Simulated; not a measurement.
# Mg8Yb4, PBE: a self-consistent calculation at fixed positions

Program: an electronic-structure code (development build), plane waves with its own PAW datasets. The cell is a slab in vacuum. It was generated, and needn't be a real material.

## Input

Lengths are in Å, energies in eV and positions fractional. Keys for the starting density, mixing and convergence are left out.

```yaml
crystal:
  lattice:
    - [6.369439, 0.0, 0.0]
    - [-3.268847, 11.859175, 0.0]
    - [0.0, 0.0, 14.063467]
  atoms:
    - { symbol: Mg, position: [0.759088, 0.195587, 0.082564] }
    - { symbol: Mg, position: [0.169685, 0.551909, 0.324575] }
    - { symbol: Mg, position: [0.26107, 0.193722, 0.080428] }
    - { symbol: Mg, position: [0.500126, 0.674333, 0.130621] }
    - { symbol: Mg, position: [0.441801, 0.086615, 0.246482] }
    - { symbol: Mg, position: [0.991248, 0.664233, 0.137595] }
    - { symbol: Yb, position: [0.91052, 0.946241, 0.184839] }
    - { symbol: Yb, position: [0.609764, 0.406798, 0.246352] }
    - { symbol: Yb, position: [0.05037, 0.23495, 0.311213] }
    - { symbol: Yb, position: [0.394874, 0.922669, 0.032958] }
    - { symbol: Mg, position: [0.340018, 0.829484, 0.285535] }
    - { symbol: Mg, position: [0.116366, 0.429326, 0.103989] }
kpoints:
  mp_grid: { grid: [3, 2, 1], shift: [0.5, 0.5, 0.0] }
magnetization:
  spin_polarized: false
scf:
  occupations: { method: fermi_dirac }
  lower_state_search: "off"
hamiltonian:
  pseudopotentials: { kind: paw }
  xc: pbe
basis:
  ecutwfc: 420
```

## Result

- Free energy: -70564.5371 eV per cell, -5880.3781 eV per atom (its zero depends on the PAW datasets)
- Energy extrapolated to zero smearing: -70564.2315 eV per cell
- Valence electrons: 176
- k-points at the start of the run: 3
- Spin: not polarised

Electrons near each atom are the smooth valence density's integral over a sphere (radii in Å: Mg 1.40, Yb 1.40). The spheres may overlap, only waves up to 11 Å⁻¹ are summed, and the values aren't ionic charges.

| Atom | Electrons |
|---|---|
| Mg 1 | 8.78 |
| Mg 2 | 8.71 |
| Mg 3 | 8.78 |
| Mg 4 | 8.75 |
| Mg 5 | 8.80 |
| Mg 6 | 8.75 |
| Yb 7 | 21.92 |
| Yb 8 | 21.91 |
| Yb 9 | 21.94 |
| Yb 10 | 21.94 |
| Mg 11 | 8.75 |
| Mg 12 | 8.74 |

Long-wave Fourier components of the smooth valence density, as its integral over the cell times exp(-iG·r), in electrons:

| h k l | d, Å | Re | Im |
|---|---|---|---|
| 0 0 1 | 14.063 | 55.5 | -130 |
| 0 1 0 | 11.859 | 17.4 | -16.3 |
| 0 1 1 | 9.066 | 5.52 | 7.82 |
| 0 1 -1 | 9.066 | 40.2 | 12.9 |
| 0 0 2 | 7.032 | -45.9 | -42.7 |
| 1 -1 0 | 6.162 | -9.92 | 7.70 |
| 1 0 0 | 6.140 | 2.72 | -18.6 |
| 0 1 2 | 6.048 | 30.4 | 1.48 |
| 0 1 -2 | 6.048 | 0.47 | 30.2 |
| 0 2 0 | 5.930 | 4.96 | 21.0 |
| 1 -1 1 | 5.644 | -8.02 | -12.0 |
| 1 -1 -1 | 5.644 | -17.7 | 0.47 |
| 1 0 1 | 5.627 | -18.7 | -14.9 |
| 1 0 -1 | 5.627 | -7.66 | 5.63 |

This state isn't known to be the ground state.
